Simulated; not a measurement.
# HfRb2F6, PBE: a self-consistent calculation at fixed positions

Program: an electronic-structure code (development build), plane waves with its own PAW datasets. The cell is a known structure type with other elements put in, at an estimated volume. It was generated, and needn't be a real material.

## Input

Lengths are in Å, energies in eV and positions fractional. Keys for the starting density, mixing and convergence are left out.

```yaml
crystal:
  lattice:
    - [3.158147, 5.470068, 0.0]
    - [-3.158147, 5.470068, 0.0]
    - [0.0, 0.0, 4.942326]
  atoms:
    - { symbol: Hf, position: [0.0, 0.0, 0.0] }
    - { symbol: Rb, position: [0.3333, 0.3334, 0.692] }
    - { symbol: Rb, position: [0.6667, 0.6666, 0.308] }
    - { symbol: F, position: [0.16, 0.68, 0.198] }
    - { symbol: F, position: [0.16, 0.16, 0.198] }
    - { symbol: F, position: [0.68, 0.16, 0.198] }
    - { symbol: F, position: [0.84, 0.32, 0.802] }
    - { symbol: F, position: [0.32, 0.84, 0.802] }
    - { symbol: F, position: [0.84, 0.84, 0.802] }
kpoints:
  mp_grid: { grid: [4, 4, 4], shift: [0.0, 0.0, 0.0] }
magnetization:
  spin_polarized: false
scf:
  occupations: { method: fermi_dirac, width: 0.0136 }
  lower_state_search: "off"
hamiltonian:
  pseudopotentials: { kind: paw }
  xc: pbe
basis:
  ecutwfc: 420
```

## Result

- Free energy: -27120.1210 eV per cell, -3013.3468 eV per atom (its zero depends on the PAW datasets)
- Energy extrapolated to zero smearing: -27120.1210 eV per cell
- Valence electrons: 86
- k-points at the start of the run: 24
- Spin: not polarised

Electrons near each atom are the smooth valence density's integral over a sphere (radii in Å: Hf 1.40, Rb 1.40, F 0.96). The spheres may overlap, only waves up to 11 Å⁻¹ are summed, and the values aren't ionic charges.

| Atom | Electrons |
|---|---|
| Hf 1 | 24.55 |
| Rb 2 | 7.44 |
| Rb 3 | 7.44 |
| F 4 | 6.73 |
| F 5 | 6.73 |
| F 6 | 6.73 |
| F 7 | 6.73 |
| F 8 | 6.73 |
| F 9 | 6.73 |

Long-wave Fourier components of the smooth valence density, as its integral over the cell times exp(-iG·r), in electrons:

| h k l | d, Å | Re | Im |
|---|---|---|---|
| 0 1 0 | 5.470 | 24.0 | 0.00 |
| 1 0 0 | 5.470 | 24.0 | 0.00 |
| 1 1 0 | 5.470 | 24.0 | 0.00 |
| 0 0 1 | 4.942 | 29.6 | 0.00 |
| 0 1 1 | 3.667 | 23.1 | 0.00 |
| 0 1 -1 | 3.667 | 24.2 | 0.00 |
| 1 0 1 | 3.667 | 23.1 | 0.00 |
| 1 0 -1 | 3.667 | 24.2 | 0.00 |
| 1 1 1 | 3.667 | 24.2 | 0.00 |
| 1 1 -1 | 3.667 | 23.1 | 0.00 |
| 1 2 0 | 3.158 | 15.5 | 0.00 |
| 1 -1 0 | 3.158 | 15.5 | 0.00 |
| 2 1 0 | 3.158 | 15.5 | 0.00 |
| 0 2 0 | 2.735 | -3.03 | 0.00 |

This state isn't known to be the ground state.
